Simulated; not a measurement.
# Sc2Cd6, PBE: a self-consistent calculation at fixed positions

Program: an electronic-structure code (development build), plane waves with its own PAW datasets. The cell matches entry 1525206 of the Crystallography Open Database, at 1.034 times its volume per atom.

## Input

Lengths are in Å, energies in eV and positions fractional. Keys for the starting density, mixing and convergence are left out.

```yaml
crystal:
  lattice:
    - [3.200302, 5.543084, 0.0]
    - [-3.200302, 5.543084, 0.0]
    - [0.0, 0.0, 4.907129]
  atoms:
    - { symbol: Sc, position: [0.3333, 0.3334, 0.25] }
    - { symbol: Sc, position: [0.6666, 0.6667, 0.75] }
    - { symbol: Cd, position: [0.833, 0.833, 0.25] }
    - { symbol: Cd, position: [0.167, 0.666, 0.75] }
    - { symbol: Cd, position: [0.334, 0.833, 0.25] }
    - { symbol: Cd, position: [0.167, 0.167, 0.75] }
    - { symbol: Cd, position: [0.833, 0.334, 0.25] }
    - { symbol: Cd, position: [0.666, 0.167, 0.75] }
kpoints:
  mp_grid: { grid: [3, 3, 4], shift: [0.0, 0.0, 0.0] }
magnetization:
  spin_polarized: false
scf:
  occupations: { method: fermi_dirac }
  lower_state_search: "off"
hamiltonian:
  pseudopotentials: { kind: paw }
  xc: pbe
basis:
  ecutwfc: 420
```

## Result

- Free energy: -53800.2590 eV per cell, -6725.0324 eV per atom (its zero depends on the PAW datasets)
- Energy extrapolated to zero smearing: -53800.1811 eV per cell
- Valence electrons: 142
- k-points at the start of the run: 12
- Spin: not polarised

Electrons near each atom are the smooth valence density's integral over a sphere (radii in Å: Sc 1.40, Cd 1.40). The spheres may overlap, only waves up to 11 Å⁻¹ are summed, and the values aren't ionic charges.

| Atom | Electrons |
|---|---|
| Sc 1 | 9.42 |
| Sc 2 | 9.42 |
| Cd 3 | 18.79 |
| Cd 4 | 18.79 |
| Cd 5 | 18.79 |
| Cd 6 | 18.79 |
| Cd 7 | 18.79 |
| Cd 8 | 18.79 |

Long-wave Fourier components of the smooth valence density, as its integral over the cell times exp(-iG·r), in electrons:

| h k l | d, Å | Re | Im |
|---|---|---|---|
| 0 1 0 | 5.543 | 8.25 | 0.00 |
| 1 0 0 | 5.543 | 8.25 | 0.00 |
| 1 1 0 | 5.543 | 8.25 | 0.00 |
| 0 1 1 | 3.674 | 13.7 | 0.00 |
| 0 1 -1 | 3.674 | -13.7 | 0.00 |
| 1 0 1 | 3.674 | 13.7 | 0.00 |
| 1 0 -1 | 3.674 | -13.7 | 0.00 |
| 1 1 1 | 3.674 | -13.7 | 0.00 |
| 1 1 -1 | 3.674 | 13.7 | 0.00 |
| 1 -1 0 | 3.200 | -15.0 | 0.01 |
| 1 2 0 | 3.200 | -15.0 | 0.00 |
| 2 1 0 | 3.200 | -15.0 | 0.00 |
| 0 2 0 | 2.772 | -43.9 | 0.00 |
| 2 0 0 | 2.772 | -43.9 | 0.00 |

This state isn't known to be the ground state.
